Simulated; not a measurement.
# Sn2Lu2Ag2, a composed functional: a self-consistent calculation at fixed positions

Program: an electronic-structure code (development build), plane waves with its own PAW datasets. The cell is disordered. It was generated, and needn't be a real material.

## Input

Lengths are in Å, energies in eV and positions fractional. Keys for the starting density, mixing and convergence are left out.

```yaml
crystal:
  lattice:
    - [6.858803, 1.101566, 0.443883]
    - [0.603714, 4.765217, -1.245174]
    - [0.672011, 0.481726, 4.729856]
  atoms:
    - { symbol: Sn, position: [0.08294, 0.631299, 0.605272] }
    - { symbol: Sn, position: [0.833376, 0.159331, 0.810456] }
    - { symbol: Lu, position: [0.74815, 0.72599, 0.141187] }
    - { symbol: Lu, position: [0.518933, 0.354594, 0.494892] }
    - { symbol: Ag, position: [0.404186, 0.943769, 0.849806] }
    - { symbol: Ag, position: [0.031096, 0.080437, 0.24482] }
kpoints:
  mp_grid: { grid: [3, 4, 4], shift: [0.5, 0.0, 0.0] }
magnetization:
  spin_polarized: false
scf:
  occupations: { method: fermi_dirac, width: 0.0186 }
  lower_state_search: "off"
hamiltonian:
  pseudopotentials: { kind: paw }
  xc:
    exchange: { pbe: { weight: 1.0, kappa: 0.714, mu: 0.1366 } }
    correlation: { pbe: { weight: 1.0, beta: 0.0409 } }
basis:
  ecutwfc: 420
```

## Result

- Free energy: -56262.8043 eV per cell, -9377.1340 eV per atom (its zero depends on the PAW datasets)
- Energy extrapolated to zero smearing: -56262.8030 eV per cell
- Valence electrons: 116
- k-points at the start of the run: 26
- Spin: not polarised

Electrons near each atom are the smooth valence density's integral over a sphere (radii in Å: Sn 1.40, Lu 1.40, Ag 1.40). The spheres may overlap, only waves up to 11 Å⁻¹ are summed, and the values aren't ionic charges.

| Atom | Electrons |
|---|---|
| Sn 1 | 12.35 |
| Sn 2 | 12.51 |
| Lu 3 | 22.95 |
| Lu 4 | 22.88 |
| Ag 5 | 18.03 |
| Ag 6 | 18.13 |

Long-wave Fourier components of the smooth valence density, as the integral over the cell of the density times exp(-iG·r), in electrons:

| h k l | d, Å | Re | Im |
|---|---|---|---|
| 1 0 0 | 6.494 | -3.32 | 16.6 |
| 0 1 0 | 4.699 | 11.4 | 0.79 |
| 0 0 1 | 4.592 | -2.33 | -3.02 |
| 1 1 0 | 4.486 | 5.30 | -0.62 |
| 1 0 1 | 4.321 | 22.5 | -1.43 |
| 0 1 -1 | 3.673 | 18.8 | 19.4 |
| 1 -1 0 | 3.366 | 14.4 | -12.0 |
| 1 0 -1 | 3.358 | -5.83 | 24.0 |
| 2 0 0 | 3.247 | 16.4 | 2.79 |
| 1 1 -1 | 3.226 | -15.9 | -31.3 |
| 1 1 1 | 3.192 | -30.0 | -23.7 |
| 1 -1 1 | 3.169 | -1.27 | -28.6 |
| 2 1 0 | 3.138 | 4.04 | -9.72 |
| 2 0 1 | 3.055 | -46.7 | 22.5 |

This state isn't known to be the ground state.
